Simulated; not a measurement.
# V4O6, a composed functional: a self-consistent calculation at fixed positions

Program: an electronic-structure code (development build), plane waves with its own PAW datasets. The cell is strained, with displaced atoms. It was generated, and needn't be a real material.

## Input

Lengths are in Å, energies in eV and positions fractional. Keys for the starting density, mixing and convergence are left out.

```yaml
crystal:
  lattice:
    - [5.41384681, 0.02654609, 0.0820129]
    - [3.21735177, 4.43065163, -0.00821232]
    - [3.26534684, 1.60191419, 4.08968866]
  atoms:
    - { symbol: V, position: [0.08195561, 0.09444668, 0.11056439] }
    - { symbol: V, position: [0.39729476, 0.40379821, 0.40700448] }
    - { symbol: V, position: [0.90378259, 0.89898018, 0.89233395] }
    - { symbol: V, position: [0.59805469, 0.61094724, 0.59395984] }
    - { symbol: O, position: [0.69778187, 0.79806856, 0.25555122] }
    - { symbol: O, position: [0.23617684, 0.71321913, 0.80478982] }
    - { symbol: O, position: [0.80216465, 0.23439955, 0.71818021] }
    - { symbol: O, position: [0.3047678, 0.18340773, 0.75820739] }
    - { symbol: O, position: [0.75335728, 0.31836475, 0.18670576] }
    - { symbol: O, position: [0.19352687, 0.76048374, 0.30634685] }
kpoints:
  mp_grid: { grid: [5, 4, 5], shift: [0.0, 0.0, 0.0] }
magnetization:
  spin_polarized: false
scf:
  occupations: { method: fermi_dirac }
  lower_state_search: "off"
hamiltonian:
  pseudopotentials: { kind: paw }
  xc: { exchange: { rpw86: 0.5, pbe: 0.5 }, correlation: lyp }
basis:
  ecutwfc: 420
```

## Result

- Free energy: -15091.1315 eV per cell, -1509.1132 eV per atom (its zero depends on the PAW datasets)
- Energy extrapolated to zero smearing: -15091.0400 eV per cell
- Valence electrons: 88
- k-points at the start of the run: 51
- Spin: not polarised

Electrons near each atom are the smooth valence density's integral over a sphere (radii in Å: V 1.40, O 0.95). The spheres may overlap, only waves up to 11 Å⁻¹ are summed, and the values aren't ionic charges.

| Atom | Electrons |
|---|---|
| V 1 | 18.41 |
| V 2 | 17.44 |
| V 3 | 18.62 |
| V 4 | 17.43 |
| O 5 | 6.69 |
| O 6 | 6.88 |
| O 7 | 6.55 |
| O 8 | 6.53 |
| O 9 | 6.78 |
| O 10 | 6.61 |

Long-wave Fourier components of the smooth valence density, as its integral over the cell times exp(-iG·r), in electrons:

| h k l | d, Å | Re | Im |
|---|---|---|---|
| 1 1 1 | 4.661 | 0.03 | -0.53 |
| 0 1 0 | 4.130 | 1.60 | 1.60 |
| 0 0 1 | 4.060 | -0.16 | 0.23 |
| 1 0 0 | 3.998 | 1.36 | 0.59 |
| 1 0 1 | 3.683 | 21.6 | 0.99 |
| 1 1 0 | 3.603 | 21.5 | -0.51 |
| 0 1 1 | 3.600 | 20.0 | 0.04 |
| 1 2 1 | 2.716 | -32.1 | 0.43 |
| 1 1 2 | 2.708 | -32.3 | 0.63 |
| 2 1 1 | 2.672 | -31.3 | -0.68 |
| 0 1 -1 | 2.489 | 20.3 | -2.43 |
| 1 -1 0 | 2.459 | 20.5 | -0.14 |
| 1 0 -1 | 2.406 | 20.4 | 1.30 |
| 2 1 2 | 2.351 | -0.54 | -1.38 |

This state isn't known to be the ground state.
